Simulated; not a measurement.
# Zn4C4O8, r2SCAN: a self-consistent calculation at fixed positions

Program: an electronic-structure code (development build), plane waves with its own PAW datasets. The cell is a known structure type with other elements put in, then strained and with its atoms displaced. It was generated, and needn't be a real material.

## Input

Lengths are in Å, energies in eV and positions fractional. Keys for the starting density, mixing and convergence are left out.

```yaml
crystal:
  lattice:
    - [3.242997, 0.071475, -0.008629]
    - [0.108652, 5.214082, -0.06876]
    - [-0.478661, -0.145895, 10.085139]
  atoms:
    - { symbol: Zn, position: [0.297203, 0.055893, 0.357736] }
    - { symbol: Zn, position: [0.692482, 0.554554, 0.142437] }
    - { symbol: Zn, position: [0.691181, 0.931663, 0.650135] }
    - { symbol: Zn, position: [0.297243, 0.449484, 0.85733] }
    - { symbol: C, position: [0.109101, 0.04187, 0.061384] }
    - { symbol: C, position: [0.882752, 0.542222, 0.433085] }
    - { symbol: C, position: [0.881939, 0.95567, 0.934026] }
    - { symbol: C, position: [0.105082, 0.45594, 0.562532] }
    - { symbol: O, position: [0.144908, 0.868606, 0.153604] }
    - { symbol: O, position: [0.855423, 0.377917, 0.348687] }
    - { symbol: O, position: [0.829427, 0.138221, 0.850942] }
    - { symbol: O, position: [0.165969, 0.634517, 0.651154] }
    - { symbol: O, position: [0.233744, 0.271254, 0.068029] }
    - { symbol: O, position: [0.762642, 0.770409, 0.43305] }
    - { symbol: O, position: [0.774331, 0.731137, 0.925723] }
    - { symbol: O, position: [0.231633, 0.226288, 0.564832] }
kpoints:
  mp_grid: { grid: [6, 4, 2], shift: [0.0, 0.0, 0.0] }
magnetization:
  spin_polarized: false
scf:
  occupations: { method: gaussian, width: 0.1409 }
  lower_state_search: "off"
hamiltonian:
  pseudopotentials: { kind: paw }
  xc: r2scan
basis:
  ecutwfc: 500
```

## Result

- Free energy: -18849.0158 eV per cell, -1178.0635 eV per atom (its zero depends on the PAW datasets)
- Energy extrapolated to zero smearing: -18848.9982 eV per cell
- Valence electrons: 112
- k-points at the start of the run: 28
- Spin: not polarised

Electrons near each atom are the smooth valence density's integral over a sphere (radii in Å: Zn 1.40, C 1.06, O 0.95). The spheres may overlap, only waves up to 11 Å⁻¹ are summed, and the values aren't ionic charges.

| Atom | Electrons |
|---|---|
| Zn 1 | 10.99 |
| Zn 2 | 10.93 |
| Zn 3 | 10.98 |
| Zn 4 | 10.95 |
| C 5 | 5.41 |
| C 6 | 6.07 |
| C 7 | 5.69 |
| C 8 | 5.62 |
| O 9 | 5.90 |
| O 10 | 6.11 |
| O 11 | 5.94 |
| O 12 | 5.95 |
| O 13 | 5.96 |
| O 14 | 6.04 |
| O 15 | 6.03 |
| O 16 | 6.01 |

Long-wave Fourier components of the smooth valence density, as its integral over the cell times exp(-iG·r), in electrons:

| h k l | d, Å | Re | Im |
|---|---|---|---|
| 0 0 1 | 10.081 | 0.29 | 0.39 |
| 0 1 0 | 5.209 | -0.59 | 1.16 |
| 0 0 2 | 5.041 | 6.01 | 0.92 |
| 0 1 -1 | 4.679 | -5.54 | -0.69 |
| 0 1 1 | 4.579 | -7.64 | -0.29 |
| 0 1 -2 | 3.671 | -9.93 | -1.25 |
| 0 1 2 | 3.575 | 9.11 | -1.16 |
| 0 0 3 | 3.360 | -0.37 | -0.76 |
| 1 0 0 | 3.237 | 8.15 | -0.07 |
| 1 0 -1 | 3.127 | 0.54 | 1.62 |
| 1 0 1 | 3.039 | -0.46 | -0.18 |
| 0 1 -3 | 2.858 | 19.3 | 1.11 |
| 1 1 0 | 2.802 | -18.7 | -0.54 |
| 0 1 3 | 2.790 | 18.8 | -0.14 |

This state isn't known to be the ground state.
